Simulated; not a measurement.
# IBi2KO4, LDA: a self-consistent calculation at fixed positions

Program: an electronic-structure code (development build), plane waves with its own PAW datasets. The cell is a known structure type with other elements put in, at an estimated volume. It was generated, and needn't be a real material.

## Input

Lengths are in Å, energies in eV and positions fractional. Keys for the starting density, mixing and convergence are left out.

```yaml
crystal:
  lattice:
    - [3.992322, 0.0, 0.0]
    - [0.0, 3.992322, 0.0]
    - [0.0, 0.0, 9.791561]
  atoms:
    - { symbol: I, position: [0.0, 0.0, 0.5] }
    - { symbol: Bi, position: [0.5, 0.5, 0.7416] }
    - { symbol: Bi, position: [0.5, 0.5, 0.2584] }
    - { symbol: K, position: [0.0, 0.0, 0.0] }
    - { symbol: O, position: [0.5, 0.0, 0.858] }
    - { symbol: O, position: [0.0, 0.5, 0.858] }
    - { symbol: O, position: [0.5, 0.0, 0.142] }
    - { symbol: O, position: [0.0, 0.5, 0.142] }
kpoints:
  mp_grid: { grid: [5, 5, 2], shift: [0.5, 0.5, 0.0] }
magnetization:
  spin_polarized: false
scf:
  occupations: { method: fermi_dirac }
  lower_state_search: "off"
hamiltonian:
  pseudopotentials: { kind: paw }
  xc: lda
basis:
  ecutwfc: 420
```

## Result

- Free energy: -35240.1512 eV per cell, -4405.0189 eV per atom (its zero depends on the PAW datasets)
- Energy extrapolated to zero smearing: -35240.0131 eV per cell
- Valence electrons: 80
- k-points at the start of the run: 12
- Spin: not polarised

Electrons near each atom are the smooth valence density's integral over a sphere (radii in Å: I 1.40, Bi 1.40, K 1.40, O 0.95). The spheres may overlap, only waves up to 11 Å⁻¹ are summed, and the values aren't ionic charges.

| Atom | Electrons |
|---|---|
| I 1 | 15.07 |
| Bi 2 | 12.64 |
| Bi 3 | 12.64 |
| K 4 | 8.16 |
| O 5 | 5.46 |
| O 6 | 5.46 |
| O 7 | 5.46 |
| O 8 | 5.46 |

Long-wave Fourier components of the smooth valence density, as its integral over the cell times exp(-iG·r), in electrons:

| h k l | d, Å | Re | Im |
|---|---|---|---|
| 0 0 1 | 9.792 | 5.70 | 0.00 |
| 0 0 2 | 4.896 | -6.19 | 0.00 |
| 0 1 0 | 3.992 | -1.05 | 0.00 |
| 1 0 0 | 3.992 | -1.05 | 0.00 |
| 0 1 1 | 3.697 | -4.68 | 0.00 |
| 0 1 -1 | 3.697 | -4.68 | 0.00 |
| 1 0 1 | 3.697 | -4.68 | 0.00 |
| 1 0 -1 | 3.697 | -4.68 | 0.00 |
| 0 0 3 | 3.264 | -19.3 | 0.00 |
| 0 1 2 | 3.094 | 31.7 | 0.00 |
| 0 1 -2 | 3.094 | 31.7 | 0.00 |
| 1 0 2 | 3.094 | 31.7 | 0.00 |
| 1 0 -2 | 3.094 | 31.7 | 0.00 |
| 1 1 0 | 2.823 | 12.0 | 0.00 |

This state isn't known to be the ground state.
